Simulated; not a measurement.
# AlAg3, PBE: a self-consistent calculation at fixed positions

Program: an electronic-structure code (development build), plane waves with its own PAW datasets. The cell is a known structure type with other elements put in, then strained and with its atoms displaced. It was generated, and needn't be a real material.

## Input

Lengths are in Å, energies in eV and positions fractional. Keys for the starting density, mixing and convergence are left out.

```yaml
crystal:
  lattice:
    - [4.306493, 0.092667, -0.019351]
    - [0.092667, 4.199253, 0.074534]
    - [-0.019351, 0.074534, 4.395207]
  atoms:
    - { symbol: Al, position: [0.970097, 0.034059, 0.015679] }
    - { symbol: Ag, position: [0.988695, 0.500571, 0.470244] }
    - { symbol: Ag, position: [0.494714, 0.99972, 0.494549] }
    - { symbol: Ag, position: [0.519195, 0.482441, 0.998252] }
kpoints:
  mp_grid: { grid: [4, 4, 4], shift: [0.0, 0.5, 0.5] }
magnetization:
  spin_polarized: false
scf:
  occupations: { method: gaussian, width: 0.0873 }
  lower_state_search: "off"
hamiltonian:
  pseudopotentials: { kind: paw }
  xc: pbe
basis:
  ecutwfc: 420
```

## Result

- Free energy: -23308.8794 eV per cell, -5827.2198 eV per atom (its zero depends on the PAW datasets)
- Energy extrapolated to zero smearing: -23308.8749 eV per cell
- Valence electrons: 60
- k-points at the start of the run: 32
- Spin: not polarised

Electrons near each atom are the smooth valence density's integral over a sphere (radii in Å: Al 1.40, Ag 1.40). The spheres may overlap, only waves up to 11 Å⁻¹ are summed, and the values aren't ionic charges.

| Atom | Electrons |
|---|---|
| Al 1 | 1.77 |
| Ag 2 | 17.98 |
| Ag 3 | 17.97 |
| Ag 4 | 18.00 |

Long-wave Fourier components of the smooth valence density, as its integral over the cell times exp(-iG·r), in electrons:

| h k l | d, Å | Re | Im |
|---|---|---|---|
| 0 0 1 | 4.393 | -13.9 | -3.39 |
| 1 0 0 | 4.303 | -14.1 | 2.69 |
| 0 1 0 | 4.194 | -13.9 | -1.88 |
| 1 0 -1 | 3.090 | -12.2 | 3.35 |
| 0 1 1 | 3.088 | -12.5 | 0.15 |
| 1 1 0 | 3.072 | -12.3 | -1.46 |
| 1 0 1 | 3.059 | -11.8 | -0.95 |
| 0 1 -1 | 2.982 | -12.3 | -3.29 |
| 1 -1 0 | 2.940 | -12.4 | -4.01 |
| 1 1 1 | 2.539 | 32.6 | 3.51 |
| 1 1 -1 | 2.496 | 32.3 | -1.50 |
| 1 -1 -1 | 2.479 | 31.8 | -3.77 |
| 1 -1 1 | 2.409 | 30.6 | 1.11 |
| 0 0 2 | 2.196 | 27.5 | 4.29 |

This state isn't known to be the ground state.
